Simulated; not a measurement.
# CuCd2P2O8, PBE: a self-consistent calculation at fixed positions

Program: an electronic-structure code (development build), plane waves with its own PAW datasets. The cell is strained, with displaced atoms. It was generated, and needn't be a real material.

## Input

Lengths are in Å, energies in eV and positions fractional. Keys for the starting density, mixing and convergence are left out.

```yaml
crystal:
  lattice:
    - [4.658689, 0.110427, -0.085809]
    - [1.980385, 5.399789, -0.08861]
    - [0.343139, 1.765267, 6.430146]
  atoms:
    - { symbol: Cu, position: [0.006976, 0.005604, 0.998882] }
    - { symbol: Cd, position: [0.301354, 0.28527, 0.306449] }
    - { symbol: Cd, position: [0.701439, 0.718349, 0.691676] }
    - { symbol: P, position: [0.371143, 0.319652, 0.789316] }
    - { symbol: P, position: [0.621192, 0.688335, 0.213801] }
    - { symbol: O, position: [0.792304, 0.394288, 0.320388] }
    - { symbol: O, position: [0.200274, 0.606001, 0.676974] }
    - { symbol: O, position: [0.314596, 0.686285, 0.162263] }
    - { symbol: O, position: [0.692092, 0.301543, 0.85036] }
    - { symbol: O, position: [0.238734, 0.231898, 0.986869] }
    - { symbol: O, position: [0.768044, 0.769433, 0.004519] }
    - { symbol: O, position: [0.375184, 0.132018, 0.645797] }
    - { symbol: O, position: [0.629271, 0.853165, 0.347706] }
kpoints:
  mp_grid: { grid: [4, 4, 3], shift: [0.0, 0.0, 0.5] }
magnetization:
  spin_polarized: false
scf:
  occupations: { method: fermi_dirac }
  lower_state_search: "off"
hamiltonian:
  pseudopotentials: { kind: paw }
  xc: pbe
basis:
  ecutwfc: 420
```

## Result

- Free energy: -29186.1749 eV per cell, -2245.0904 eV per atom (its zero depends on the PAW datasets)
- Energy extrapolated to zero smearing: -29186.1094 eV per cell
- Valence electrons: 117
- k-points at the start of the run: 26
- Spin: not polarised

Electrons near each atom are the smooth valence density's integral over a sphere (radii in Å: Cu 1.40, Cd 1.40, P 1.39, O 0.95). The spheres may overlap, only waves up to 11 Å⁻¹ are summed, and the values aren't ionic charges.

| Atom | Electrons |
|---|---|
| Cu 1 | 18.97 |
| Cd 2 | 18.66 |
| Cd 3 | 18.69 |
| P 4 | 9.83 |
| P 5 | 10.20 |
| O 6 | 5.84 |
| O 7 | 5.87 |
| O 8 | 5.97 |
| O 9 | 5.93 |
| O 10 | 5.98 |
| O 11 | 5.88 |
| O 12 | 5.83 |
| O 13 | 5.97 |

Long-wave Fourier components of the smooth valence density, as the integral over the cell of the density times exp(-iG·r), in electrons:

| h k l | d, Å | Re | Im |
|---|---|---|---|
| 0 0 1 | 6.452 | 12.7 | -0.10 |
| 0 1 0 | 5.176 | 3.00 | -0.28 |
| 0 1 1 | 4.656 | 1.85 | -0.23 |
| 1 0 0 | 4.329 | -4.79 | -0.45 |
| 1 1 0 | 4.160 | -19.6 | -0.56 |
| 1 1 1 | 3.760 | 25.6 | -1.57 |
| 1 0 -1 | 3.695 | 36.3 | -1.37 |
| 0 1 -1 | 3.614 | 30.7 | -2.21 |
| 1 0 1 | 3.502 | 3.39 | 0.42 |
| 1 1 -1 | 3.281 | 22.0 | -0.16 |
| 0 0 2 | 3.226 | -12.2 | 0.62 |
| 0 1 2 | 3.117 | 51.0 | -1.32 |
| 1 -1 0 | 2.844 | 38.4 | 0.10 |
| 1 -1 -1 | 2.792 | 7.43 | 0.28 |

This state isn't known to be the ground state.
